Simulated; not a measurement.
# Sc2K4, r2SCAN: a self-consistent calculation at fixed positions

Program: an electronic-structure code (development build), plane waves with its own PAW datasets. The cell is a known structure type with other elements put in, at an estimated volume. It was generated, and needn't be a real material.

## Input

Lengths are in Å, energies in eV and positions fractional. Keys for the starting density, mixing and convergence are left out.

```yaml
crystal:
  lattice:
    - [0.0, 4.62529, 4.62529]
    - [4.62529, 0.0, 4.62529]
    - [4.62529, 4.62529, 0.0]
  atoms:
    - { symbol: Sc, position: [0.0, 0.0, 0.0] }
    - { symbol: Sc, position: [0.25, 0.25, 0.25] }
    - { symbol: K, position: [0.625, 0.625, 0.625] }
    - { symbol: K, position: [0.125, 0.625, 0.625] }
    - { symbol: K, position: [0.625, 0.625, 0.125] }
    - { symbol: K, position: [0.625, 0.125, 0.625] }
kpoints:
  mp_grid: { grid: [4, 4, 4], shift: [0.0, 0.0, 0.0] }
magnetization:
  spin_polarized: false
scf:
  occupations: { method: fermi_dirac }
  lower_state_search: "off"
hamiltonian:
  pseudopotentials: { kind: paw }
  xc: r2scan
basis:
  ecutwfc: 500
```

## Result

- Free energy: -10444.9484 eV per cell, -1740.8247 eV per atom (its zero depends on the PAW datasets)
- Energy extrapolated to zero smearing: -10444.7793 eV per cell
- Valence electrons: 58
- k-points at the start of the run: 8
- Spin: not polarised

Electrons near each atom are the smooth valence density's integral over a sphere (radii in Å: Sc 1.40, K 1.40). The spheres may overlap, only waves up to 11 Å⁻¹ are summed, and the values aren't ionic charges.

| Atom | Electrons |
|---|---|
| Sc 1 | 9.21 |
| Sc 2 | 9.21 |
| K 3 | 7.92 |
| K 4 | 7.92 |
| K 5 | 7.92 |
| K 6 | 7.92 |

Long-wave Fourier components of the smooth valence density, as its integral over the cell times exp(-iG·r), in electrons:

| h k l | d, Å | Re | Im |
|---|---|---|---|
| 0 0 1 | 5.341 | -1.11 | 1.11 |
| 0 1 0 | 5.341 | -1.11 | 1.11 |
| 1 0 0 | 5.341 | -1.11 | 1.11 |
| 1 1 1 | 5.341 | -1.11 | -1.11 |
| 0 1 -1 | 3.271 | 13.0 | 0.00 |
| 1 0 -1 | 3.271 | 13.0 | 0.00 |
| 1 1 2 | 3.271 | 13.0 | 0.00 |
| 1 -1 0 | 3.271 | 13.0 | 0.00 |
| 1 2 1 | 3.271 | 13.0 | 0.00 |
| 2 1 1 | 3.271 | 13.0 | 0.00 |
| 0 1 2 | 2.789 | 12.4 | 12.4 |
| 0 2 1 | 2.789 | 12.4 | 12.4 |
| 1 0 2 | 2.789 | 12.4 | 12.4 |
| 1 1 -1 | 2.789 | 12.4 | -12.4 |

This state isn't known to be the ground state.
